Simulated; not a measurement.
# S6Tl6C2Se, PBE: a self-consistent calculation at fixed positions

Program: an electronic-structure code (development build), plane waves with its own PAW datasets. The cell is a crystal's, with a point defect. It was generated, and needn't be a real material.

## Input

Lengths are in Å, energies in eV and positions fractional. Keys for the starting density, mixing and convergence are left out.

```yaml
crystal:
  lattice:
    - [5.579422, -0.088376, -0.060726]
    - [-0.15745, 9.854397, 0.012987]
    - [-1.04351, 0.024227, 6.760185]
  atoms:
    - { symbol: S, position: [0.680286, 0.242807, 0.446948] }
    - { symbol: S, position: [0.311896, 0.736774, 0.554031] }
    - { symbol: Tl, position: [0.72404, 0.558045, 0.328236] }
    - { symbol: Tl, position: [0.247207, 0.061262, 0.66713] }
    - { symbol: Tl, position: [0.271287, 0.441609, 0.66422] }
    - { symbol: Tl, position: [0.733204, 0.954659, 0.325901] }
    - { symbol: C, position: [0.400575, 0.252362, 0.243916] }
    - { symbol: C, position: [0.604807, 0.75345, 0.756604] }
    - { symbol: S, position: [0.228924, 0.08517, 0.174754] }
    - { symbol: S, position: [0.739249, 0.594994, 0.834008] }
    - { symbol: S, position: [0.751864, 0.908433, 0.824225] }
    - { symbol: S, position: [0.242824, 0.413988, 0.148814] }
    - { symbol: Tl, position: [0.840444, 0.248339, 0.960404] }
    - { symbol: Tl, position: [0.185254, 0.750777, 0.020346] }
    - { symbol: Se, position: [0.189162, 0.592718, 0.388213] }
kpoints:
  mp_grid: { grid: [3, 2, 3], shift: [0.0, 0.0, 0.5] }
magnetization:
  spin_polarized: true
scf:
  occupations: { method: fermi_dirac }
hamiltonian:
  pseudopotentials: { kind: paw }
  xc: pbe
total_charge: 1
basis:
  ecutwfc: 420
```

## Result

- Free energy: -80049.7050 eV per cell, -5336.6470 eV per atom (its zero depends on the PAW datasets)
- Energy extrapolated to zero smearing: -80049.6242 eV per cell
- Valence electrons: 137
- k-points at the start of the run: 10
- Spin: collinear, with every site's spin moment under 0.01 μB

Electrons near each atom are the smooth valence density's integral over a sphere (radii in Å: S 1.32, Tl 1.40, C 1.06, Se 1.40). The spheres may overlap, only waves up to 11 Å⁻¹ are summed, and the values aren't ionic charges.

| Atom | Electrons |
|---|---|
| S 1 | 5.22 |
| S 2 | 5.93 |
| Tl 3 | 11.26 |
| Tl 4 | 11.10 |
| Tl 5 | 11.33 |
| Tl 6 | 11.12 |
| C 7 | 3.62 |
| C 8 | 3.88 |
| S 9 | 5.27 |
| S 10 | 5.40 |
| S 11 | 5.45 |
| S 12 | 5.37 |
| Tl 13 | 11.15 |
| Tl 14 | 11.17 |
| Se 15 | 15.93 |

Long-wave Fourier components of the smooth valence density, as its integral over the cell times exp(-iG·r), in electrons:

| h k l | d, Å | Re | Im |
|---|---|---|---|
| 0 1 0 | 9.851 | -12.5 | 7.64 |
| 0 0 1 | 6.748 | -10.0 | -8.25 |
| 0 1 1 | 5.573 | 11.7 | 2.13 |
| 0 1 -1 | 5.562 | 5.69 | -11.9 |
| 1 0 0 | 5.503 | 2.35 | -13.8 |
| 0 2 0 | 4.925 | 8.31 | -15.0 |
| 1 -1 0 | 4.869 | -7.30 | 10.8 |
| 1 1 0 | 4.742 | 4.14 | 12.0 |
| 1 0 -1 | 4.653 | 3.38 | 10.8 |
| 1 -1 -1 | 4.253 | -1.74 | -12.2 |
| 1 1 -1 | 4.163 | -5.85 | -9.87 |
| 0 2 1 | 3.982 | -32.6 | 4.43 |
| 0 2 -1 | 3.974 | -15.6 | 16.5 |
| 1 0 1 | 3.960 | 14.9 | 6.70 |

This state isn't known to be the ground state.
